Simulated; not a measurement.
# Ba3P3Na3, PBE: a self-consistent calculation at fixed positions

Program: an electronic-structure code (development build), plane waves with its own PAW datasets. The cell is strained, with displaced atoms. It was generated, and needn't be a real material.

## Input

Lengths are in Å, energies in eV and positions fractional. Keys for the starting density, mixing and convergence are left out.

```yaml
crystal:
  lattice:
    - [4.096363, 6.979895, -0.09325]
    - [-4.078184, 6.969399, -0.064593]
    - [-0.016877, -0.053669, 4.72201]
  atoms:
    - { symbol: Ba, position: [0.596697, 0.40267, 0.498134] }
    - { symbol: Ba, position: [0.409579, 0.995464, 0.500952] }
    - { symbol: Ba, position: [0.000391, 0.587198, 0.505906] }
    - { symbol: P, position: [0.330805, 0.328269, 0.995294] }
    - { symbol: P, position: [0.663929, 0.666389, 0.006037] }
    - { symbol: Na, position: [0.248329, 0.755193, 0.002243] }
    - { symbol: Na, position: [0.753158, 0.984309, 0.022134] }
    - { symbol: Na, position: [0.996097, 0.24587, 0.002719] }
    - { symbol: P, position: [0.998813, 0.005296, 0.512349] }
kpoints:
  mp_grid: { grid: [3, 3, 4], shift: [0.5, 0.5, 0.0] }
magnetization:
  spin_polarized: false
scf:
  occupations: { method: gaussian, width: 0.225 }
  lower_state_search: "off"
hamiltonian:
  pseudopotentials: { kind: paw }
  xc: pbe
basis:
  ecutwfc: 420
```

## Result

- Free energy: -24582.0987 eV per cell, -2731.3443 eV per atom (its zero depends on the PAW datasets)
- Energy extrapolated to zero smearing: -24582.0987 eV per cell
- Valence electrons: 72
- k-points at the start of the run: 19
- Spin: not polarised

Electrons near each atom are the smooth valence density's integral over a sphere (radii in Å: Ba 1.40, P 1.39, Na 1.40). The spheres may overlap, only waves up to 11 Å⁻¹ are summed, and the values aren't ionic charges.

| Atom | Electrons |
|---|---|
| Ba 1 | 7.36 |
| Ba 2 | 7.37 |
| Ba 3 | 7.36 |
| P 4 | 4.30 |
| P 5 | 4.32 |
| Na 6 | 8.28 |
| Na 7 | 8.29 |
| Na 8 | 8.30 |
| P 9 | 4.29 |

Long-wave Fourier components of the smooth valence density, as the integral over the cell of the density times exp(-iG·r), in electrons:

| h k l | d, Å | Re | Im |
|---|---|---|---|
| 1 0 0 | 7.060 | 3.27 | 0.39 |
| 0 1 0 | 7.045 | 3.53 | 0.39 |
| 1 1 0 | 6.973 | 2.57 | -0.74 |
| 0 0 1 | 4.721 | 8.32 | -0.86 |
| 1 -1 0 | 4.087 | -4.32 | 4.06 |
| 2 1 0 | 4.045 | -4.29 | -4.32 |
| 1 2 0 | 4.037 | -5.10 | 3.39 |
| 1 0 -1 | 3.957 | 3.82 | -0.43 |
| 1 1 -1 | 3.951 | 3.90 | -0.06 |
| 0 1 -1 | 3.932 | 5.06 | 1.75 |
| 0 1 1 | 3.912 | 5.34 | 0.04 |
| 1 0 1 | 3.893 | 6.14 | 0.20 |
| 1 1 1 | 3.869 | 5.24 | -0.13 |
| 2 0 0 | 3.530 | 0.81 | 0.27 |

This state isn't known to be the ground state.
